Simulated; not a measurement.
# SrGa4, a composed functional: a self-consistent calculation at fixed positions

Program: an electronic-structure code (development build), plane waves with its own PAW datasets. The cell is a known structure type with other elements put in, at an estimated volume, with no exact symmetry. It was generated, and needn't be a real material.

## Input

Lengths are in Å, energies in eV and positions fractional. Keys for the starting density, mixing and convergence are left out.

```yaml
crystal:
  lattice:
    - [-0.06241322, 4.43232072, -0.07259253]
    - [4.57515106, -0.06241322, 0.03974304]
    - [2.2082565, 2.27283279, -5.37633758]
  atoms:
    - { symbol: Sr, position: [0.970145, 0.942051, 0.017398] }
    - { symbol: Ga, position: [0.343665, 0.374865, 0.251921] }
    - { symbol: Ga, position: [0.630313, 0.657457, 0.762762] }
    - { symbol: Ga, position: [0.752111, 0.260563, 0.476896] }
    - { symbol: Ga, position: [0.280011, 0.757017, 0.482698] }
kpoints:
  mp_grid: { grid: [5, 4, 4], shift: [0.0, 0.5, 0.5] }
magnetization:
  spin_polarized: false
scf:
  occupations: { method: gaussian, width: 0.0247 }
  lower_state_search: "off"
hamiltonian:
  pseudopotentials: { kind: paw }
  xc: { exchange: { pbe: 0.72, slater: 0.28 }, correlation: pbe }
basis:
  ecutwfc: 420
```

## Result

- Free energy: -18514.3308 eV per cell, -3702.8662 eV per atom (its zero depends on the PAW datasets)
- Energy extrapolated to zero smearing: -18514.3307 eV per cell
- Valence electrons: 62
- k-points at the start of the run: 40
- Spin: not polarised

Electrons near each atom are the smooth valence density's integral over a sphere (radii in Å: Sr 1.40, Ga 1.40). The spheres may overlap, only waves up to 11 Å⁻¹ are summed, and the values aren't ionic charges.

| Atom | Electrons |
|---|---|
| Sr 1 | 8.06 |
| Ga 2 | 12.19 |
| Ga 3 | 12.04 |
| Ga 4 | 12.07 |
| Ga 5 | 12.04 |

Long-wave Fourier components of the smooth valence density, as its integral over the cell times exp(-iG·r), in electrons:

| h k l | d, Å | Re | Im |
|---|---|---|---|
| 0 0 1 | 5.357 | -14.4 | -3.73 |
| 0 1 0 | 4.232 | -7.62 | 3.69 |
| 0 1 1 | 4.181 | -10.7 | 4.09 |
| 1 0 1 | 4.141 | -8.49 | -0.05 |
| 1 0 0 | 4.047 | -8.72 | 0.29 |
| 1 -1 0 | 3.226 | 4.65 | 3.44 |
| 1 1 1 | 3.139 | 3.72 | 1.42 |
| 0 1 -1 | 2.838 | 17.6 | 1.11 |
| 1 0 2 | 2.825 | 12.1 | -0.56 |
| 1 -1 1 | 2.808 | 22.2 | 0.32 |
| 0 1 2 | 2.792 | 14.5 | -1.25 |
| 1 0 -1 | 2.737 | 18.1 | 2.59 |
| 1 1 2 | 2.722 | 25.6 | 2.41 |
| 1 -1 -1 | 2.721 | 21.2 | -3.12 |

This state isn't known to be the ground state.
